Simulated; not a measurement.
# Cm2O4, a composed functional: a self-consistent calculation at fixed positions

Program: an electronic-structure code (development build), plane waves with its own PAW datasets. The cell is disordered. It was generated, and needn't be a real material.

## Input

Lengths are in Å, energies in eV and positions fractional. Keys for the starting density, mixing and convergence are left out.

```yaml
crystal:
  lattice:
    - [4.046299, 0.518519, -0.152695]
    - [-1.12503, 3.59124, 0.513912]
    - [0.040843, -0.108153, 5.17065]
  atoms:
    - { symbol: Cm, position: [0.70181, 0.821565, 0.787776] }
    - { symbol: Cm, position: [0.129573, 0.452751, 0.447278] }
    - { symbol: O, position: [0.652938, 0.77663, 0.259431] }
    - { symbol: O, position: [0.048821, 0.399668, 0.983126] }
    - { symbol: O, position: [0.289957, 0.971535, 0.068918] }
    - { symbol: O, position: [0.58424, 0.22278, 0.266872] }
kpoints:
  mp_grid: { grid: [5, 5, 4], shift: [0.0, 0.0, 0.0] }
magnetization:
  spin_polarized: false
scf:
  occupations: { method: tetrahedron }
hamiltonian:
  pseudopotentials: { kind: paw }
  xc: { exchange: r2scan, correlation: pbesol }
basis:
  ecutwfc: 500
```

## Result

- Free energy: -34696.6755 eV per cell, -5782.7792 eV per atom (its zero depends on the PAW datasets)
- Valence electrons: 60
- k-points at the start of the run: 51
- Spin: not polarised

Electrons near each atom are the smooth valence density's integral over a sphere (radii in Å: Cm 1.40, O 0.95). The spheres may overlap, only waves up to 11 Å⁻¹ are summed, and the values aren't ionic charges.

| Atom | Electrons |
|---|---|
| Cm 1 | 15.51 |
| Cm 2 | 15.56 |
| O 3 | 5.58 |
| O 4 | 5.56 |
| O 5 | 5.48 |
| O 6 | 5.52 |

Long-wave Fourier components of the smooth valence density, as the integral over the cell of the density times exp(-iG·r), in electrons:

| h k l | d, Å | Re | Im |
|---|---|---|---|
| 0 0 1 | 5.138 | -0.46 | -3.43 |
| 1 0 0 | 4.016 | 1.23 | 3.06 |
| 0 1 0 | 3.715 | -3.71 | 5.07 |
| 1 0 -1 | 3.183 | 4.17 | 1.16 |
| 0 1 1 | 3.180 | 1.31 | 6.91 |
| 1 0 1 | 3.146 | -10.7 | 5.52 |
| 1 -1 0 | 3.004 | -1.40 | 14.6 |
| 0 1 -1 | 2.866 | 17.8 | -0.43 |
| 1 -1 -1 | 2.711 | 6.60 | -13.3 |
| 0 0 2 | 2.569 | -2.00 | 7.75 |
| 1 1 0 | 2.515 | -20.8 | 1.92 |
| 1 -1 1 | 2.490 | -4.11 | 1.33 |
| 1 1 1 | 2.321 | 1.22 | -11.0 |
| 0 1 2 | 2.230 | -9.52 | -14.1 |

This state isn't known to be the ground state. Spin polarisation was switched off, and a magnetic state may lie much lower.
